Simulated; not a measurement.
# SnCa3OS, r2SCAN: a self-consistent calculation at fixed positions

Program: an electronic-structure code (development build), plane waves with its own PAW datasets. The cell is a crystal's, with a point defect. It was generated, and needn't be a real material.

## Input

Lengths are in Å, energies in eV and positions fractional. Keys for the starting density, mixing and convergence are left out.

```yaml
crystal:
  lattice:
    - [4.958638, 0.129379, -0.109214]
    - [0.129379, 4.848921, 0.014218]
    - [-0.109214, 0.014218, 5.090235]
  atoms:
    - { symbol: Sn, position: [0.489476, 0.509061, 0.458377] }
    - { symbol: Ca, position: [0.450078, 0.021505, 0.991634] }
    - { symbol: Ca, position: [0.97917, 0.487012, 0.003818] }
    - { symbol: Ca, position: [0.991572, 0.007545, 0.520683] }
    - { symbol: O, position: [0.007657, 0.987676, 0.018811] }
    - { symbol: S, position: [0.107645, 0.475035, 0.488152] }
kpoints:
  mp_grid: { grid: [4, 4, 4], shift: [0.0, 0.0, 0.0] }
magnetization:
  spin_polarized: false
scf:
  occupations: { method: fermi_dirac }
  lower_state_search: "off"
hamiltonian:
  pseudopotentials: { kind: paw }
  xc: r2scan
total_charge: 1
basis:
  ecutwfc: 500
```

## Result

- Free energy: -12991.0150 eV per cell, -2165.1692 eV per atom (its zero depends on the PAW datasets)
- Energy extrapolated to zero smearing: -12990.9918 eV per cell
- Valence electrons: 55
- k-points at the start of the run: 36
- Spin: not polarised

Electrons near each atom are the smooth valence density's integral over a sphere (radii in Å: Sn 1.40, Ca 1.40, O 0.95, S 1.32). The spheres may overlap, only waves up to 11 Å⁻¹ are summed, and the values aren't ionic charges.

| Atom | Electrons |
|---|---|
| Sn 1 | 12.84 |
| Ca 2 | 8.42 |
| Ca 3 | 8.55 |
| Ca 4 | 8.61 |
| O 5 | 5.63 |
| S 6 | 6.18 |

Long-wave Fourier components of the smooth valence density, as its integral over the cell times exp(-iG·r), in electrons:

| h k l | d, Å | Re | Im |
|---|---|---|---|
| 0 0 1 | 5.087 | -2.20 | -2.75 |
| 1 0 0 | 4.950 | 5.91 | -4.62 |
| 0 1 0 | 4.844 | -2.46 | -1.63 |
| 1 0 -1 | 3.627 | 5.62 | -1.00 |
| 1 1 0 | 3.557 | 5.32 | -0.61 |
| 0 1 1 | 3.521 | 11.0 | 2.70 |
| 0 1 -1 | 3.495 | 10.6 | -3.96 |
| 1 0 1 | 3.472 | 4.98 | 2.89 |
| 1 -1 0 | 3.374 | 6.07 | 0.50 |
| 1 1 -1 | 2.951 | -17.3 | -1.57 |
| 1 1 1 | 2.880 | -16.7 | -5.19 |
| 1 -1 -1 | 2.858 | -17.3 | -4.68 |
| 1 -1 1 | 2.767 | -16.1 | -8.03 |
| 0 0 2 | 2.543 | 26.2 | 1.83 |

This state isn't known to be the ground state.
